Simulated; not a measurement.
# NaCoZr2F11, a composed functional: a self-consistent calculation at fixed positions

Program: an electronic-structure code (development build), plane waves with its own PAW datasets. The cell is disordered. It was generated, and needn't be a real material.

## Input

Lengths are in Å, energies in eV and positions fractional. Keys for the starting density, mixing and convergence are left out.

```yaml
crystal:
  lattice:
    - [6.305853, -0.417084, -0.588007]
    - [0.157582, 5.431803, -0.587666]
    - [-0.003194, -0.009955, 6.63459]
  atoms:
    - { symbol: Na, position: [0.966548, 0.314496, 0.760655] }
    - { symbol: Co, position: [0.903277, 0.740388, 0.246136] }
    - { symbol: Zr, position: [0.559262, 0.025211, 0.995516] }
    - { symbol: Zr, position: [0.332246, 0.968108, 0.483622] }
    - { symbol: F, position: [0.981271, 0.746619, 0.607263] }
    - { symbol: F, position: [0.646972, 0.424815, 0.276351] }
    - { symbol: F, position: [0.749772, 0.026778, 0.471591] }
    - { symbol: F, position: [0.22577, 0.706749, 0.858811] }
    - { symbol: F, position: [0.651903, 0.517629, 0.999167] }
    - { symbol: F, position: [0.151057, 0.005858, 0.099096] }
    - { symbol: F, position: [0.226591, 0.42684, 0.383384] }
    - { symbol: F, position: [0.031081, 0.351041, 0.159694] }
    - { symbol: F, position: [0.690216, 0.751107, 0.64149] }
    - { symbol: F, position: [0.961409, 0.857504, 0.884223] }
    - { symbol: F, position: [0.499545, 0.505477, 0.506004] }
kpoints:
  mp_grid: { grid: [3, 4, 3], shift: [0.0, 0.5, 0.0] }
magnetization:
  spin_polarized: false
scf:
  occupations: { method: fermi_dirac, width: 0.0242 }
  lower_state_search: "off"
hamiltonian:
  pseudopotentials: { kind: paw }
  xc: { exchange: { pbe: 0.55, slater: 0.45 }, correlation: pbesol }
basis:
  ecutwfc: 420
```

## Result

- Free energy: -23578.2002 eV per cell, -1571.8800 eV per atom (its zero depends on the PAW datasets)
- Energy extrapolated to zero smearing: -23578.1780 eV per cell
- Valence electrons: 127
- k-points at the start of the run: 18
- Spin: not polarised

Electrons near each atom are the smooth valence density's integral over a sphere (radii in Å: Na 1.40, Co 1.39, Zr 1.40, F 0.96). The spheres may overlap, only waves up to 11 Å⁻¹ are summed, and the values aren't ionic charges.

| Atom | Electrons |
|---|---|
| Na 1 | 8.13 |
| Co 2 | 15.74 |
| Zr 3 | 9.36 |
| Zr 4 | 9.38 |
| F 5 | 6.54 |
| F 6 | 6.53 |
| F 7 | 6.57 |
| F 8 | 6.55 |
| F 9 | 6.56 |
| F 10 | 6.54 |
| F 11 | 6.50 |
| F 12 | 6.52 |
| F 13 | 6.51 |
| F 14 | 6.53 |
| F 15 | 6.48 |

Long-wave Fourier components of the smooth valence density, as its integral over the cell times exp(-iG·r), in electrons:

| h k l | d, Å | Re | Im |
|---|---|---|---|
| 0 0 1 | 6.564 | -2.74 | -10.7 |
| 1 0 0 | 6.315 | 15.5 | 11.9 |
| 0 1 0 | 5.429 | 0.14 | 21.3 |
| 1 0 -1 | 4.788 | 5.10 | 3.24 |
| 0 1 -1 | 4.435 | 8.35 | -8.95 |
| 1 0 1 | 4.346 | 10.4 | -1.26 |
| 1 -1 0 | 4.195 | 8.72 | -14.8 |
| 1 1 0 | 4.043 | -6.19 | 6.03 |
| 0 1 1 | 3.971 | -0.93 | 2.84 |
| 1 1 -1 | 3.690 | -1.70 | -15.0 |
| 1 -1 1 | 3.571 | -20.2 | -16.2 |
| 1 -1 -1 | 3.499 | 6.11 | 2.67 |
| 0 0 2 | 3.282 | 3.25 | 0.66 |
| 1 1 1 | 3.239 | 7.95 | -1.74 |

This state isn't known to be the ground state.
